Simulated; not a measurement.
# Y4F4Te4, PBEsol: a self-consistent calculation at fixed positions

Program: an electronic-structure code (development build), plane waves with its own PAW datasets. The cell is a known structure type with other elements put in, at an estimated volume. It was generated, and needn't be a real material.

## Input

Lengths are in Å, energies in eV and positions fractional. Keys for the starting density, mixing and convergence are left out.

```yaml
crystal:
  lattice:
    - [4.333681, 0.0, 0.0]
    - [-2.166841, 3.75308, 0.0]
    - [0.0, 0.0, 17.831923]
  atoms:
    - { symbol: "Y", position: [0.3333, 0.6667, 0.25] }
    - { symbol: "Y", position: [0.6666, 0.3333, 0.75] }
    - { symbol: F, position: [0.3333, 0.6667, 0.75] }
    - { symbol: F, position: [0.6666, 0.3333, 0.25] }
    - { symbol: Te, position: [0.3333, 0.6667, 0.08523] }
    - { symbol: Te, position: [0.6666, 0.3333, 0.58523] }
    - { symbol: Te, position: [0.3333, 0.6667, 0.41477] }
    - { symbol: Te, position: [0.6667, 0.3334, 0.91477] }
    - { symbol: F, position: [0.0, 0.0, 0.25] }
    - { symbol: F, position: [0.0, 0.0, 0.75] }
    - { symbol: "Y", position: [0.0, 0.0, 0.0] }
    - { symbol: "Y", position: [0.0, 0.0, 0.5] }
kpoints:
  mp_grid: { grid: [5, 5, 1], shift: [0.0, 0.0, 0.5] }
magnetization:
  spin_polarized: false
scf:
  occupations: { method: gaussian, width: 0.02 }
  lower_state_search: "off"
hamiltonian:
  pseudopotentials: { kind: paw }
  xc: pbesol
basis:
  ecutwfc: 420
```

## Result

- Free energy: -46006.0641 eV per cell, -3833.8387 eV per atom (its zero depends on the PAW datasets)
- Energy extrapolated to zero smearing: -46006.0641 eV per cell
- Valence electrons: 136
- k-points at the start of the run: 13
- Spin: not polarised

Electrons near each atom are the smooth valence density's integral over a sphere (radii in Å: Y 1.40, F 0.96, Te 1.40). The spheres may overlap, only waves up to 11 Å⁻¹ are summed, and the values aren't ionic charges.

| Atom | Electrons |
|---|---|
| Y 1 | 8.64 |
| Y 2 | 8.64 |
| F 3 | 6.67 |
| F 4 | 6.67 |
| Te 5 | 14.35 |
| Te 6 | 14.35 |
| Te 7 | 14.35 |
| Te 8 | 14.35 |
| F 9 | 6.67 |
| F 10 | 6.67 |
| Y 11 | 8.96 |
| Y 12 | 8.96 |

Long-wave Fourier components of the smooth valence density, as its integral over the cell times exp(-iG·r), in electrons:

| h k l | d, Å | Re | Im |
|---|---|---|---|
| 0 0 2 | 8.916 | 1.40 | 0.00 |
| 0 0 4 | 4.458 | 28.0 | 0.00 |
| 0 1 0 | 3.753 | -9.78 | 0.00 |
| 1 -1 0 | 3.753 | -9.79 | -0.01 |
| 1 0 0 | 3.753 | -9.79 | -0.01 |
| 0 1 1 | 3.673 | 20.0 | 0.00 |
| 0 1 -1 | 3.673 | -20.0 | 0.01 |
| 1 -1 1 | 3.673 | 20.0 | 0.01 |
| 1 -1 -1 | 3.673 | -20.0 | -0.01 |
| 1 0 1 | 3.673 | -20.0 | 0.00 |
| 1 0 -1 | 3.673 | 20.0 | 0.01 |
| 0 1 2 | 3.459 | 2.02 | 0.00 |
| 0 1 -2 | 3.459 | 2.02 | 0.01 |
| 1 -1 2 | 3.459 | 2.02 | 0.00 |

This state isn't known to be the ground state.
